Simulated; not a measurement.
# FeB8Tm2, a composed functional +U: a self-consistent calculation at fixed positions

Program: an electronic-structure code (development build), plane waves with its own PAW datasets. The cell is a known structure type with other elements put in, at an estimated volume. It was generated, and needn't be a real material.

## Input

Lengths are in Å, energies in eV and positions fractional. Keys for the starting density, mixing and convergence are left out.

```yaml
crystal:
  lattice:
    - [3.441817, 0.0, 0.0]
    - [0.0, 3.441817, 0.0]
    - [0.0, 0.0, 9.013114]
  atoms:
    - { symbol: Fe, position: [0.0, 0.0, 0.0] }
    - { symbol: B, position: [0.0, 0.5, 0.1085] }
    - { symbol: B, position: [0.5, 0.0, 0.1085] }
    - { symbol: B, position: [0.0, 0.5, 0.8915] }
    - { symbol: B, position: [0.5, 0.0, 0.8915] }
    - { symbol: B, position: [0.5, 0.5, 0.283] }
    - { symbol: B, position: [0.5, 0.5, 0.717] }
    - { symbol: Tm, position: [0.0, 0.0, 0.315] }
    - { symbol: Tm, position: [0.0, 0.0, 0.685] }
    - { symbol: B, position: [0.0, 0.5, 0.5] }
    - { symbol: B, position: [0.5, 0.0, 0.5] }
kpoints:
  mp_grid: { grid: [5, 5, 2], shift: [0.0, 0.0, 0.0] }
magnetization:
  spin_polarized: false
scf:
  occupations: { method: fermi_dirac }
hamiltonian:
  pseudopotentials: { kind: paw }
  xc:
    exchange: { pbe: { weight: 1.0, kappa: 1.215, mu: 0.1062 } }
    correlation: pbe
  hubbard:
    projectors: all-electron-ortho-atomic
    sites: [{ species: Fe, l: d, u_eff: 1.43 }]
basis:
  ecutwfc: 420
```

## Result

- Free energy: -31163.7936 eV per cell, -2833.0721 eV per atom (its zero depends on the PAW datasets)
- Energy extrapolated to zero smearing: -31163.5563 eV per cell
- Valence electrons: 86
- k-points at the start of the run: 12
- Spin: not polarised

Electrons near each atom are the smooth valence density's integral over a sphere (radii in Å: Fe 1.40, B 1.15, Tm 1.40). The spheres may overlap, only waves up to 11 Å⁻¹ are summed, and the values aren't ionic charges.

| Atom | Electrons |
|---|---|
| Fe 1 | 17.60 |
| B 2 | 2.85 |
| B 3 | 2.85 |
| B 4 | 2.85 |
| B 5 | 2.85 |
| B 6 | 2.54 |
| B 7 | 2.54 |
| Tm 8 | 21.63 |
| Tm 9 | 21.63 |
| B 10 | 2.54 |
| B 11 | 2.54 |

Eigenvalues of the Hubbard occupation matrices (for one spin):

- Fe 1 3d: 0.67 0.70 0.70 0.71 0.71

Long-wave Fourier components of the smooth valence density, as its integral over the cell times exp(-iG·r), in electrons:

| h k l | d, Å | Re | Im |
|---|---|---|---|
| 0 0 1 | 9.013 | -0.14 | 0.00 |
| 0 0 2 | 4.507 | -10.4 | 0.00 |
| 0 1 0 | 3.442 | 43.4 | 0.00 |
| 1 0 0 | 3.442 | 43.4 | 0.00 |
| 0 1 1 | 3.215 | -0.43 | 0.00 |
| 0 1 -1 | 3.215 | -0.43 | 0.00 |
| 1 0 1 | 3.215 | -0.43 | 0.00 |
| 1 0 -1 | 3.215 | -0.43 | 0.00 |
| 0 0 3 | 3.004 | 37.9 | 0.00 |
| 0 1 2 | 2.735 | -7.40 | 0.00 |
| 0 1 -2 | 2.735 | -7.40 | 0.00 |
| 1 0 2 | 2.735 | -7.40 | 0.00 |
| 1 0 -2 | 2.735 | -7.40 | 0.00 |
| 1 1 0 | 2.434 | 33.7 | 0.00 |

This state isn't known to be the ground state.
